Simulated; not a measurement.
# NiSnTi, r2SCAN0: a self-consistent calculation at fixed positions

Program: an electronic-structure code (development build), plane waves with its own PAW datasets. The cell matches entry 1523922 of the Crystallography Open Database, at 0.980 times its volume per atom.

## Input

Lengths are in Å, energies in eV and positions fractional. Keys for the starting density, mixing and convergence are left out.

```yaml
crystal:
  lattice:
    - [0.0, 2.95041, 2.95041]
    - [2.95041, 0.0, 2.95041]
    - [2.95041, 2.95041, 0.0]
  atoms:
    - { symbol: Ni, position: [0.5, 0.5, 0.5] }
    - { symbol: Sn, position: [0.25, 0.25, 0.25] }
    - { symbol: Ti, position: [0.0, 0.0, 0.0] }
kpoints:
  mp_grid: { grid: [3, 3, 3], shift: [0, 0, 0] }
magnetization:
  spin_polarized: false
scf:
  occupations: { method: fermi_dirac }
hamiltonian:
  pseudopotentials: { kind: paw }
  xc: r2scan0
basis:
  ecutwfc: 500
```

## Result

The hybrid ran on the mesh above. Its free energy and density were then corrected to a 5×5×5 mesh, by adding the change that an r2SCAN run showed between the two meshes.

- Free energy: -14382.9265 eV per cell, -4794.3088 eV per atom (its zero depends on the PAW datasets)
- Valence electrons: 44
- k-points at the start of the run: 4
- Spin: not polarised

Electrons near each atom are the smooth valence density's integral over a sphere (radii in Å: Ni 1.38, Sn 1.40, Ti 1.40). The spheres may overlap, only waves up to 11 Å⁻¹ are summed, and the values aren't ionic charges.

| Atom | Electrons |
|---|---|
| Ni 1 | 17.83 |
| Sn 2 | 12.97 |
| Ti 3 | 10.95 |

Long-wave Fourier components of the smooth valence density, as its integral over the cell times exp(-iG·r), in electrons:

| h k l | d, Å | Re | Im |
|---|---|---|---|
| 0 1 0 | 3.407 | -6.62 | -9.05 |
| 1 0 0 | 3.407 | -6.62 | -9.05 |
| 0 0 1 | 3.407 | -6.62 | -9.05 |
| 1 1 1 | 3.407 | -6.62 | 9.05 |
| 0 1 1 | 2.950 | 12.6 | 0.00 |
| 1 0 1 | 2.950 | 12.6 | 0.00 |
| 1 1 0 | 2.950 | 12.6 | 0.00 |
| 0 1 -1 | 2.086 | 21.4 | 0.00 |
| 1 0 -1 | 2.086 | 21.4 | 0.00 |
| 1 1 2 | 2.086 | 21.4 | 0.00 |
| 1 2 1 | 2.086 | 21.4 | 0.00 |
| 1 -1 0 | 2.086 | 21.4 | 0.00 |
| 2 1 1 | 2.086 | 21.4 | 0.00 |
| 0 1 2 | 1.779 | -5.37 | 4.31 |

This state isn't known to be the ground state.
